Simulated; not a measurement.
# C2Cl3H3, r2SCAN: a self-consistent calculation at fixed positions

Program: an electronic-structure code (development build), plane waves with its own PAW datasets. The system is an isolated atom, molecule or cluster in a periodic box.

## Input

Lengths are in Å, energies in eV and positions fractional. Keys for the starting density, mixing and convergence are left out.

```yaml
crystal:
  lattice:
    - [12.188245, 0.0, 0.0]
    - [0.0, 10.852859, 0.0]
    - [0.0, 0.0, 10.513409]
  atoms:
    - { symbol: C, position: [0.440858454, 0.466260469, 0.521031462] }
    - { symbol: C, position: [0.547108529, 0.464992291, 0.463714249] }
    - { symbol: Cl, position: [0.336447261, 0.423463825, 0.424540116] }
    - { symbol: Cl, position: [0.415024725, 0.622154722, 0.57473279] }
    - { symbol: H, position: [0.434077689, 0.414373887, 0.609955098] }
    - { symbol: Cl, position: [0.663552739, 0.474005814, 0.566161877] }
    - { symbol: H, position: [0.551564184, 0.537379499, 0.390044902] }
    - { symbol: H, position: [0.553241252, 0.377845278, 0.412023213] }
kpoints:
  mp_grid: { grid: [1, 1, 1], shift: [0.0, 0.0, 0.0] }
magnetization:
  spin_polarized: false
scf:
  occupations: { method: fermi_dirac, width: 0.0656 }
  lower_state_search: "off"
hamiltonian:
  pseudopotentials: { kind: paw }
  xc: r2scan
basis:
  ecutwfc: 500
```

## Result

- Free energy: -3803.4213 eV per cell, -475.4277 eV per atom (its zero depends on the PAW datasets)
- Energy extrapolated to zero smearing: -3803.4213 eV per cell
- Valence electrons: 32
- k-points at the start of the run: 1
- Spin: not polarised

Electrons near each atom are the smooth valence density's integral over a sphere (radii in Å: C 1.06, Cl 1.28, H 0.66). The spheres may overlap, only waves up to 11 Å⁻¹ are summed, and the values aren't ionic charges.

| Atom | Electrons |
|---|---|
| C 1 | 4.62 |
| C 2 | 4.65 |
| Cl 3 | 6.46 |
| Cl 4 | 6.34 |
| H 5 | 0.88 |
| Cl 6 | 6.33 |
| H 7 | 0.86 |
| H 8 | 0.88 |

Long-wave Fourier components of the smooth valence density, as its integral over the cell times exp(-iG·r), in electrons:

| h k l | d, Å | Re | Im |
|---|---|---|---|
| 1 0 0 | 12.188 | -22.6 | -3.44 |
| 0 1 0 | 10.853 | -27.1 | -1.97 |
| 0 0 1 | 10.513 | -27.6 | 1.86 |
| 1 1 0 | 8.105 | 19.6 | 2.32 |
| 1 -1 0 | 8.105 | 18.5 | 1.36 |
| 1 0 1 | 7.961 | 17.3 | 1.27 |
| 1 0 -1 | 7.961 | 21.8 | 4.32 |
| 0 1 1 | 7.551 | 20.5 | 0.50 |
| 0 1 -1 | 7.551 | 26.3 | 3.12 |
| 1 1 1 | 6.419 | -12.6 | 1.14 |
| 1 1 -1 | 6.419 | -21.4 | -5.10 |
| 1 -1 1 | 6.419 | -15.9 | -2.05 |
| 1 -1 -1 | 6.419 | -16.2 | 0.21 |
| 2 0 0 | 6.094 | 4.59 | 5.11 |

This state isn't known to be the ground state.
